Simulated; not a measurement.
# Sr3V2O8, a composed functional +U: a self-consistent calculation at fixed positions

Program: an electronic-structure code (development build), plane waves with its own PAW datasets. The cell matches entry 9017488 of the Crystallography Open Database, at 1.000 times its volume per atom.

## Input

Lengths are in Å, energies in eV and positions fractional. Keys for the starting density, mixing and convergence are left out.

```yaml
crystal:
  lattice:
    - [2.8107, 1.62276, 6.6999]
    - [-2.8107, 1.62276, 6.6999]
    - [0.0, -3.24552, 6.6999]
  atoms:
    - { symbol: Sr, position: [0.0, 0.0, 0.0], spin: 0.0 }
    - { symbol: Sr, position: [0.7975, 0.7975, 0.7975], spin: 0.0 }
    - { symbol: Sr, position: [0.2025, 0.2025, 0.2025], spin: 0.0 }
    - { symbol: V, position: [0.5945, 0.5945, 0.5945], spin: 2.0 }
    - { symbol: V, position: [0.4055, 0.4055, 0.4055], spin: 2.0 }
    - { symbol: O, position: [0.6749, 0.6749, 0.6749], spin: 0.0 }
    - { symbol: O, position: [0.3251, 0.3251, 0.3251], spin: 0.0 }
    - { symbol: O, position: [0.7274, 0.2451, 0.7274], spin: 0.0 }
    - { symbol: O, position: [0.7274, 0.7274, 0.2451], spin: 0.0 }
    - { symbol: O, position: [0.2451, 0.7274, 0.7274], spin: 0.0 }
    - { symbol: O, position: [0.2726, 0.7549, 0.2726], spin: 0.0 }
    - { symbol: O, position: [0.7549, 0.2726, 0.2726], spin: 0.0 }
    - { symbol: O, position: [0.2726, 0.2726, 0.7549], spin: 0.0 }
kpoints:
  mp_grid: { grid: [4, 4, 4], shift: [0.5, 0.5, 0.5] }
magnetization:
  spin_polarized: true
scf:
  occupations: { method: fermi_dirac, width: 0.1372 }
hamiltonian:
  pseudopotentials: { kind: paw }
  xc: { exchange: { pbe: 0.56, rpbe: 0.44 }, correlation: pbe }
  hubbard:
    projectors: all-electron-ortho-atomic
    sites: [{ species: V, l: d, u_eff: 3.82 }]
total_charge: 1
basis:
  ecutwfc: 420
```

## Result

- Free energy: -21031.0861 eV per cell, -1617.7759 eV per atom (its zero depends on the PAW datasets)
- Energy extrapolated to zero smearing: -21030.8841 eV per cell
- Valence electrons: 103
- k-points at the start of the run: 10
- Spin: collinear, with every site's spin moment under 0.01 μB

Electrons near each atom are the smooth valence density's integral over a sphere (radii in Å: Sr 1.40, V 1.40, O 0.95). The spheres may overlap, only waves up to 11 Å⁻¹ are summed, and the values aren't ionic charges.

| Atom | Electrons |
|---|---|
| Sr 1 | 7.97 |
| Sr 2 | 7.99 |
| Sr 3 | 7.99 |
| V 4 | 15.75 |
| V 5 | 15.75 |
| O 6 | 5.76 |
| O 7 | 5.76 |
| O 8 | 5.75 |
| O 9 | 5.75 |
| O 10 | 5.75 |
| O 11 | 5.75 |
| O 12 | 5.75 |
| O 13 | 5.75 |

Long-wave Fourier components of the smooth valence density, as its integral over the cell times exp(-iG·r), in electrons:

| h k l | d, Å | Re | Im |
|---|---|---|---|
| 1 1 1 | 6.700 | 0.89 | 0.00 |
| 0 0 1 | 4.731 | -13.9 | 0.00 |
| 0 1 0 | 4.731 | -13.9 | 0.00 |
| 1 0 0 | 4.731 | -13.9 | 0.00 |
| 1 0 1 | 4.381 | 7.79 | 0.00 |
| 1 1 0 | 4.381 | 7.79 | 0.00 |
| 0 1 1 | 4.381 | 7.79 | 0.00 |
| 1 1 2 | 3.497 | -14.9 | 0.00 |
| 1 2 1 | 3.497 | -14.9 | 0.00 |
| 2 1 1 | 3.497 | -14.9 | 0.00 |
| 2 2 2 | 3.350 | -22.7 | 0.00 |
| 1 2 2 | 3.100 | 20.9 | 0.00 |
| 2 1 2 | 3.100 | 20.9 | 0.00 |
| 2 2 1 | 3.100 | 20.9 | 0.00 |

This state isn't known to be the ground state.
